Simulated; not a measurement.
# Sc2Cd6, a composed functional: a self-consistent calculation at fixed positions

Program: an electronic-structure code (development build), plane waves with its own PAW datasets. The cell is a slab in vacuum. It was generated, and needn't be a real material.

## Input

Lengths are in Å, energies in eV and positions fractional. Keys for the starting density, mixing and convergence are left out.

```yaml
crystal:
  lattice:
    - [6.378679, 0.0, 0.0]
    - [3.148343, 5.576605, 0.0]
    - [0.0, 0.0, 19.86573509]
  atoms:
    - { symbol: Sc, position: [0.337747, 0.309727, 0.57212759] }
    - { symbol: Sc, position: [0.734557, 0.625206, 0.42787241] }
    - { symbol: Cd, position: [0.827089, 0.810397, 0.55909929] }
    - { symbol: Cd, position: [0.23955, 0.649246, 0.44475275] }
    - { symbol: Cd, position: [0.339993, 0.851984, 0.55539061] }
    - { symbol: Cd, position: [0.125793, 0.173921, 0.4385547] }
    - { symbol: Cd, position: [0.815383, 0.335834, 0.55561853] }
    - { symbol: Cd, position: [0.690781, 0.171677, 0.44063414] }
kpoints:
  mp_grid: { grid: [3, 3, 1], shift: [0.0, 0.5, 0.0] }
magnetization:
  spin_polarized: false
scf:
  occupations: { method: fermi_dirac }
  lower_state_search: "off"
hamiltonian:
  pseudopotentials: { kind: paw }
  xc: { exchange: r2scan, correlation: pbesol }
efield:
  axis: 3
  dipole_correction: true
basis:
  ecutwfc: 500
```

## Result

- Free energy: -53946.0283 eV per cell, -6743.2535 eV per atom (its zero depends on the PAW datasets)
- Energy extrapolated to zero smearing: -53945.9188 eV per cell
- Valence electrons: 142
- k-points at the start of the run: 5
- Spin: not polarised

Electrons near each atom are the smooth valence density's integral over a sphere (radii in Å: Sc 1.40, Cd 1.40). The spheres may overlap, only waves up to 11 Å⁻¹ are summed, and the values aren't ionic charges.

| Atom | Electrons |
|---|---|
| Sc 1 | 9.25 |
| Sc 2 | 9.32 |
| Cd 3 | 18.71 |
| Cd 4 | 18.74 |
| Cd 5 | 18.76 |
| Cd 6 | 18.80 |
| Cd 7 | 18.76 |
| Cd 8 | 18.76 |

Long-wave Fourier components of the smooth valence density, as its integral over the cell times exp(-iG·r), in electrons:

| h k l | d, Å | Re | Im |
|---|---|---|---|
| 0 0 1 | 19.866 | -130 | -0.69 |
| 0 0 2 | 9.933 | 98.8 | 1.06 |
| 0 0 3 | 6.622 | -54.9 | -0.93 |
| 0 1 0 | 5.577 | 4.50 | -3.63 |
| 1 0 0 | 5.555 | 7.49 | 4.45 |
| 1 1 0 | 5.519 | 13.7 | -9.19 |
| 0 1 1 | 5.369 | -10.4 | 4.73 |
| 0 1 -1 | 5.369 | 1.75 | 1.38 |
| 1 0 1 | 5.349 | -10.8 | -6.16 |
| 1 0 -1 | 5.349 | -3.20 | -1.80 |
| 1 1 1 | 5.318 | -11.1 | 3.50 |
| 1 1 -1 | 5.318 | -15.3 | 13.6 |
| 0 0 4 | 4.966 | 8.44 | 0.26 |
| 0 1 2 | 4.863 | 15.0 | -4.55 |

This state isn't known to be the ground state.
